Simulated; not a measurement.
# Y2Os4Si2C2, a composed functional: a self-consistent calculation at fixed positions

Program: an electronic-structure code (development build), plane waves with its own PAW datasets. The cell is a known structure type with other elements put in, then strained and with its atoms displaced. It was generated, and needn't be a real material.

## Input

Lengths are in Å, energies in eV and positions fractional. Keys for the starting density, mixing and convergence are left out.

```yaml
crystal:
  lattice:
    - [3.690406, -0.060759, 0.095531]
    - [1.933001, -5.580591, 0.124333]
    - [-0.178516, 0.099014, -7.186148]
  atoms:
    - { symbol: "Y", position: [0.055173, 0.90694, 0.74587] }
    - { symbol: "Y", position: [0.943255, 0.097717, 0.244708] }
    - { symbol: Os, position: [0.652357, 0.664146, 0.442357] }
    - { symbol: Os, position: [0.332379, 0.330311, 0.94403] }
    - { symbol: Os, position: [0.34499, 0.32341, 0.552227] }
    - { symbol: Os, position: [0.671832, 0.662631, 0.059939] }
    - { symbol: Si, position: [0.771677, 0.459547, 0.747386] }
    - { symbol: Si, position: [0.23249, 0.541495, 0.251146] }
    - { symbol: C, position: [0.487116, 0.997125, 0.995749] }
    - { symbol: C, position: [0.495655, 0.997559, 0.500988] }
kpoints:
  mp_grid: { grid: [5, 3, 3], shift: [0.0, 0.5, 0.0] }
magnetization:
  spin_polarized: false
scf:
  occupations: { method: fermi_dirac }
  lower_state_search: "off"
hamiltonian:
  pseudopotentials: { kind: paw }
  xc: { exchange: r2scan, correlation: pbe }
basis:
  ecutwfc: 500
```

## Result

- Free energy: -55087.7723 eV per cell, -5508.7772 eV per atom (its zero depends on the PAW datasets)
- Energy extrapolated to zero smearing: -55087.7075 eV per cell
- Valence electrons: 102
- k-points at the start of the run: 23
- Spin: not polarised

Electrons near each atom are the smooth valence density's integral over a sphere (radii in Å: Y 1.40, Os 1.40, Si 1.40, C 1.06). The spheres may overlap, only waves up to 11 Å⁻¹ are summed, and the values aren't ionic charges.

| Atom | Electrons |
|---|---|
| Y 1 | 8.92 |
| Y 2 | 8.91 |
| Os 3 | 15.43 |
| Os 4 | 15.37 |
| Os 5 | 15.45 |
| Os 6 | 15.37 |
| Si 7 | 4.27 |
| Si 8 | 4.42 |
| C 9 | 4.12 |
| C 10 | 4.23 |

Long-wave Fourier components of the smooth valence density, as its integral over the cell times exp(-iG·r), in electrons:

| h k l | d, Å | Re | Im |
|---|---|---|---|
| 0 0 1 | 7.177 | -0.20 | -0.68 |
| 0 1 0 | 5.547 | -10.9 | -0.88 |
| 0 1 -1 | 4.446 | -7.89 | -1.06 |
| 0 1 1 | 4.334 | 7.08 | 0.98 |
| 0 0 2 | 3.589 | 22.1 | -0.52 |
| 1 1 0 | 3.531 | -13.3 | -1.08 |
| 1 0 0 | 3.465 | -15.4 | -0.22 |
| 1 1 -1 | 3.241 | 10.8 | 0.25 |
| 1 0 -1 | 3.169 | -10.9 | -0.05 |
| 1 1 1 | 3.100 | -12.7 | -0.09 |
| 1 0 1 | 3.074 | 13.9 | 0.40 |
| 0 1 -2 | 3.050 | -15.8 | -0.21 |
| 0 1 2 | 2.977 | -15.0 | -1.45 |
| 0 2 0 | 2.773 | -8.23 | -1.06 |

This state isn't known to be the ground state.
